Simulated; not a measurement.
# CdSe, r2SCAN: a self-consistent calculation at fixed positions

Program: an electronic-structure code (development build), plane waves with its own PAW datasets. The cell is a known structure type with other elements put in, at an estimated volume. It was generated, and needn't be a real material.

## Input

Lengths are in Å, energies in eV and positions fractional. Keys for the starting density, mixing and convergence are left out.

```yaml
crystal:
  lattice:
    - [0.0, 3.040501, 3.040501]
    - [3.040501, 0.0, 3.040501]
    - [3.040501, 3.040501, 0.0]
  atoms:
    - { symbol: Cd, position: [0.0, 0.0, 0.0] }
    - { symbol: Se, position: [0.25, 0.25, 0.25] }
kpoints:
  mp_grid: { grid: [5, 5, 5], shift: [0.0, 0.0, 0.0] }
magnetization:
  spin_polarized: false
scf:
  occupations: { method: methfessel_paxton, width: 0.0327 }
  lower_state_search: "off"
hamiltonian:
  pseudopotentials: { kind: paw }
  xc: r2scan
basis:
  ecutwfc: 500
```

## Result

- Free energy: -13747.8193 eV per cell, -6873.9096 eV per atom (its zero depends on the PAW datasets)
- Energy extrapolated to zero smearing: -13747.8193 eV per cell
- Valence electrons: 36
- k-points at the start of the run: 10
- Spin: not polarised

Electrons near each atom are the smooth valence density's integral over a sphere (radii in Å: Cd 1.40, Se 1.40). The spheres may overlap, only waves up to 11 Å⁻¹ are summed, and the values aren't ionic charges.

| Atom | Electrons |
|---|---|
| Cd 1 | 18.75 |
| Se 2 | 15.12 |

Long-wave Fourier components of the smooth valence density, as its integral over the cell times exp(-iG·r), in electrons:

| h k l | d, Å | Re | Im |
|---|---|---|---|
| 0 0 1 | 3.511 | 14.7 | -12.0 |
| 0 1 0 | 3.511 | 14.7 | -12.0 |
| 1 0 0 | 3.511 | 14.7 | -12.0 |
| 1 1 1 | 3.511 | 14.7 | 12.0 |
| 0 1 1 | 3.041 | 2.57 | 0.00 |
| 1 0 1 | 3.041 | 2.57 | 0.00 |
| 1 1 0 | 3.041 | 2.57 | 0.00 |
| 0 1 -1 | 2.150 | 18.4 | 0.00 |
| 1 0 -1 | 2.150 | 18.4 | 0.00 |
| 1 1 2 | 2.150 | 18.4 | 0.00 |
| 1 2 1 | 2.150 | 18.4 | 0.00 |
| 1 -1 0 | 2.150 | 18.4 | 0.00 |
| 2 1 1 | 2.150 | 18.4 | 0.00 |
| 1 1 -1 | 1.833 | 8.26 | -7.05 |

This state isn't known to be the ground state.
